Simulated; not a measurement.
# Ru4Tm2, r2SCAN: a self-consistent calculation at fixed positions

Program: an electronic-structure code (development build), plane waves with its own PAW datasets. The cell is a known structure type with other elements put in, then strained and with its atoms displaced. It was generated, and needn't be a real material.

## Input

Lengths are in Å, energies in eV and positions fractional. Keys for the starting density, mixing and convergence are left out.

```yaml
crystal:
  lattice:
    - [-0.080879, 3.638953, 3.724714]
    - [3.903162, -0.112556, 3.756391]
    - [3.684247, 3.451716, 0.106359]
  atoms:
    - { symbol: Ru, position: [0.627165, 0.614971, 0.623029] }
    - { symbol: Ru, position: [0.115137, 0.625572, 0.608805] }
    - { symbol: Ru, position: [0.612928, 0.63769, 0.14909] }
    - { symbol: Ru, position: [0.575558, 0.173416, 0.62189] }
    - { symbol: Tm, position: [0.029321, 0.964195, 0.031521] }
    - { symbol: Tm, position: [0.230052, 0.274865, 0.240699] }
kpoints:
  mp_grid: { grid: [4, 4, 5], shift: [0.0, 0.5, 0.0] }
magnetization:
  spin_polarized: false
scf:
  occupations: { method: cold, width: 0.0155 }
hamiltonian:
  pseudopotentials: { kind: paw }
  xc: r2scan
basis:
  ecutwfc: 500
```

## Result

- Free energy: -49406.4525 eV per cell, -8234.4088 eV per atom (its zero depends on the PAW datasets)
- Energy extrapolated to zero smearing: -49406.4525 eV per cell
- Valence electrons: 110
- k-points at the start of the run: 40
- Spin: not polarised

Electrons near each atom are the smooth valence density's integral over a sphere (radii in Å: Ru 1.40, Tm 1.40). The spheres may overlap, only waves up to 11 Å⁻¹ are summed, and the values aren't ionic charges.

| Atom | Electrons |
|---|---|
| Ru 1 | 15.47 |
| Ru 2 | 15.49 |
| Ru 3 | 15.54 |
| Ru 4 | 15.44 |
| Tm 5 | 21.11 |
| Tm 6 | 21.08 |

Long-wave Fourier components of the smooth valence density, as its integral over the cell times exp(-iG·r), in electrons:

| h k l | d, Å | Re | Im |
|---|---|---|---|
| 0 1 0 | 4.409 | -5.10 | 1.18 |
| 1 0 0 | 4.367 | 0.91 | -7.61 |
| 1 1 1 | 4.239 | 0.41 | -1.26 |
| 0 0 1 | 4.081 | -0.51 | -7.22 |
| 0 1 1 | 3.822 | 8.04 | 1.51 |
| 1 1 0 | 3.685 | -0.23 | 1.32 |
| 1 0 1 | 3.592 | 1.67 | -9.24 |
| 1 -1 0 | 2.731 | 29.3 | -6.83 |
| 1 2 1 | 2.705 | 29.4 | -0.21 |
| 1 0 -1 | 2.604 | 28.5 | 1.75 |
| 2 1 1 | 2.602 | 27.3 | -2.81 |
| 0 1 -1 | 2.543 | 27.0 | 4.36 |
| 1 1 2 | 2.518 | 27.2 | 0.59 |
| 0 2 1 | 2.359 | 26.2 | 25.9 |

This state isn't known to be the ground state.
